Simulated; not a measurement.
# Tl3Y3Mg3, r2SCAN: a self-consistent calculation at fixed positions

Program: an electronic-structure code (development build), plane waves with its own PAW datasets. The cell matches entry 7222790 of the Crystallography Open Database, at 1.003 times its volume per atom.

## Input

Lengths are in Å, energies in eV and positions fractional. Keys for the starting density, mixing and convergence are left out.

```yaml
crystal:
  lattice:
    - [3.756428, 6.506323, 0.0]
    - [-3.756428, 6.506323, 0.0]
    - [0.0, 0.0, 4.603313]
  atoms:
    - { symbol: Tl, position: [0.3333, 0.3334, 0.5] }
    - { symbol: Tl, position: [0.6667, 0.6666, 0.5] }
    - { symbol: "Y", position: [0.5712, 0.4288, 0.0] }
    - { symbol: "Y", position: [0.4288, 0.0, 0.0] }
    - { symbol: "Y", position: [0.0, 0.5712, 0.0] }
    - { symbol: Tl, position: [0.0, 0.0, 0.0] }
    - { symbol: Mg, position: [0.2442, 0.7558, 0.5] }
    - { symbol: Mg, position: [0.7558, 0.0, 0.5] }
    - { symbol: Mg, position: [0.0, 0.2442, 0.5] }
kpoints:
  mp_grid: { grid: [3, 3, 4], shift: [0.0, 0.0, 0.5] }
magnetization:
  spin_polarized: false
scf:
  occupations: { method: fermi_dirac }
  lower_state_search: "off"
hamiltonian:
  pseudopotentials: { kind: paw }
  xc: r2scan
basis:
  ecutwfc: 500
```

## Result

- Free energy: -51738.3411 eV per cell, -5748.7046 eV per atom (its zero depends on the PAW datasets)
- Energy extrapolated to zero smearing: -51738.3164 eV per cell
- Valence electrons: 102
- k-points at the start of the run: 8
- Spin: not polarised

Electrons near each atom are the smooth valence density's integral over a sphere (radii in Å: Tl 1.40, Y 1.40, Mg 1.40). The spheres may overlap, only waves up to 11 Å⁻¹ are summed, and the values aren't ionic charges.

| Atom | Electrons |
|---|---|
| Tl 1 | 11.57 |
| Tl 2 | 11.57 |
| Y 3 | 8.76 |
| Y 4 | 8.76 |
| Y 5 | 8.76 |
| Tl 6 | 11.53 |
| Mg 7 | 8.96 |
| Mg 8 | 8.96 |
| Mg 9 | 8.96 |

Long-wave Fourier components of the smooth valence density, as its integral over the cell times exp(-iG·r), in electrons:

| h k l | d, Å | Re | Im |
|---|---|---|---|
| 0 1 0 | 6.506 | 2.39 | 0.00 |
| 1 0 0 | 6.506 | 2.40 | 0.00 |
| 1 1 0 | 6.506 | 2.40 | 0.00 |
| 0 0 1 | 4.603 | -12.1 | 0.00 |
| 0 1 1 | 3.758 | 3.61 | 0.00 |
| 0 1 -1 | 3.758 | 3.61 | 0.00 |
| 1 0 1 | 3.758 | 3.59 | 0.00 |
| 1 0 -1 | 3.758 | 3.59 | 0.00 |
| 1 1 1 | 3.758 | 3.59 | 0.00 |
| 1 1 -1 | 3.758 | 3.59 | 0.00 |
| 1 2 0 | 3.756 | 11.0 | 4.30 |
| 1 -1 0 | 3.756 | 11.0 | 4.30 |
| 2 1 0 | 3.756 | 11.0 | -4.30 |
| 0 2 0 | 3.253 | 5.35 | 0.00 |

This state isn't known to be the ground state.
